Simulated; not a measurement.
# MnI2, PBE0: a self-consistent calculation at fixed positions

Program: an electronic-structure code (development build), plane waves with its own PAW datasets. The cell matches entry 9009110 of the Crystallography Open Database, at 1.045 times its volume per atom.

## Input

Lengths are in Å, energies in eV and positions fractional. Keys for the starting density, mixing and convergence are left out.

```yaml
crystal:
  lattice:
    - [4.22156563, 0.0, 0.0]
    - [-2.11078282, 3.65598747, 0.0]
    - [0.0, 0.0, 6.92093212]
  atoms:
    - { symbol: Mn, position: [0.0, 0.0, 0.0], spin: 4.5 }
    - { symbol: I, position: [0.33333, 0.66667, 0.25] }
    - { symbol: I, position: [0.66667, 0.33333, 0.75] }
kpoints:
  mp_grid: { grid: [2, 2, 1], shift: [0, 0, 0] }
magnetization:
  spin_polarized: true
scf:
  occupations: { method: gaussian, width: 0.0165 }
hamiltonian:
  pseudopotentials: { kind: paw }
  xc: pbe0
basis:
  ecutwfc: 420
```

## Result

The hybrid ran on the mesh above. Its free energy and density were then corrected to a 5×5×3 mesh, by adding the change that a PBE run showed between the two meshes.

- Free energy: -18934.2707 eV per cell, -6311.4236 eV per atom (its zero depends on the PAW datasets)
- Valence electrons: 49
- k-points at the start of the run: 2
- Spin: collinear
- Total spin moment of the cell: about 5.0 μB

Electrons near each atom are the smooth valence density's integral over a sphere (radii in Å: Mn 1.40, I 1.40). The spheres may overlap, only waves up to 11 Å⁻¹ are summed, and the values aren't ionic charges. The spin moments are the program's own, from other spheres that don't overlap.

| Atom | Electrons | Spin moment, μB |
|---|---|---|
| Mn 1 | 13.61 | 4.67 |
| I 2 | 15.11 | 0.06 |
| I 3 | 15.11 | 0.06 |

Long-wave Fourier components of the smooth valence density, as its integral over the cell times exp(-iG·r), in electrons:

| h k l | d, Å | Re | Im |
|---|---|---|---|
| 0 0 1 | 6.921 | 13.6 | 0.00 |
| 0 1 0 | 3.656 | -0.45 | 0.00 |
| 1 0 0 | 3.656 | -0.45 | 0.00 |
| 1 -1 0 | 3.656 | -0.45 | 0.00 |
| 0 0 2 | 3.461 | -11.6 | 0.00 |
| 0 1 1 | 3.233 | 29.3 | 0.00 |
| 0 1 -1 | 3.233 | -8.00 | 0.00 |
| 1 0 1 | 3.233 | -8.00 | 0.00 |
| 1 0 -1 | 3.233 | 29.3 | 0.00 |
| 1 -1 1 | 3.233 | 29.3 | 0.00 |
| 1 -1 -1 | 3.233 | -8.00 | 0.00 |
| 0 1 2 | 2.513 | 17.7 | 0.00 |
| 0 1 -2 | 2.513 | 17.6 | 0.00 |
| 1 0 2 | 2.513 | 17.6 | 0.00 |

This state isn't known to be the ground state.
